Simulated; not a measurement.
# Nd3Br3Mg3, PBE: a self-consistent calculation at fixed positions

Program: an electronic-structure code (development build), plane waves with its own PAW datasets. The cell is a known structure type with other elements put in, then strained and with its atoms displaced. It was generated, and needn't be a real material.

## Input

Lengths are in Å, energies in eV and positions fractional. Keys for the starting density, mixing and convergence are left out.

```yaml
crystal:
  lattice:
    - [4.189308, 7.500393, -0.180799]
    - [-3.872941, 7.317739, -0.193232]
    - [0.006649, -0.115494, 4.361026]
  atoms:
    - { symbol: Nd, position: [0.590229, 0.430476, 0.500617] }
    - { symbol: Nd, position: [0.473679, 0.993292, 0.49309] }
    - { symbol: Nd, position: [0.978795, 0.597774, 0.492012] }
    - { symbol: Br, position: [0.975277, 0.01374, 0.507703] }
    - { symbol: Mg, position: [0.248335, 0.769528, 0.970411] }
    - { symbol: Mg, position: [0.766224, 0.013824, 0.00185] }
    - { symbol: Mg, position: [0.060187, 0.187772, 0.116673] }
    - { symbol: Br, position: [0.326024, 0.332315, 0.987313] }
    - { symbol: Br, position: [0.709531, 0.631199, 0.003719] }
kpoints:
  mp_grid: { grid: [3, 3, 4], shift: [0.0, 0.0, 0.0] }
magnetization:
  spin_polarized: false
scf:
  occupations: { method: fermi_dirac }
  lower_state_search: "off"
hamiltonian:
  pseudopotentials: { kind: paw }
  xc: pbe
basis:
  ecutwfc: 420
```

## Result

- Free energy: -36112.2477 eV per cell, -4012.4720 eV per atom (its zero depends on the PAW datasets)
- Energy extrapolated to zero smearing: -36111.1600 eV per cell
- Valence electrons: 93
- k-points at the start of the run: 19
- Spin: not polarised

Electrons near each atom are the smooth valence density's integral over a sphere (radii in Å: Nd 1.40, Br 1.40, Mg 1.40). The spheres may overlap, only waves up to 11 Å⁻¹ are summed, and the values aren't ionic charges.

| Atom | Electrons |
|---|---|
| Nd 1 | 11.49 |
| Nd 2 | 11.50 |
| Nd 3 | 11.51 |
| Br 4 | 6.13 |
| Mg 5 | 8.83 |
| Mg 6 | 8.90 |
| Mg 7 | 8.88 |
| Br 8 | 6.06 |
| Br 9 | 6.11 |

Long-wave Fourier components of the smooth valence density, as its integral over the cell times exp(-iG·r), in electrons:

| h k l | d, Å | Re | Im |
|---|---|---|---|
| 1 1 0 | 7.396 | 0.00 | 0.73 |
| 1 0 0 | 7.210 | 1.22 | 3.99 |
| 0 1 0 | 6.947 | 4.21 | 0.86 |
| 0 0 1 | 4.357 | -1.17 | -4.47 |
| 2 1 0 | 4.291 | -5.90 | -0.91 |
| 1 2 0 | 4.125 | -3.72 | 0.48 |
| 1 -1 0 | 4.028 | -0.76 | -2.67 |
| 1 1 -1 | 3.842 | 13.5 | -2.51 |
| 1 0 -1 | 3.764 | 6.52 | -1.67 |
| 0 1 -1 | 3.739 | 13.9 | 1.62 |
| 2 2 0 | 3.698 | 13.3 | -4.16 |
| 1 0 1 | 3.695 | 6.31 | -11.4 |
| 1 1 1 | 3.672 | 2.95 | 1.96 |
| 0 1 1 | 3.645 | 2.71 | -2.01 |

This state isn't known to be the ground state.
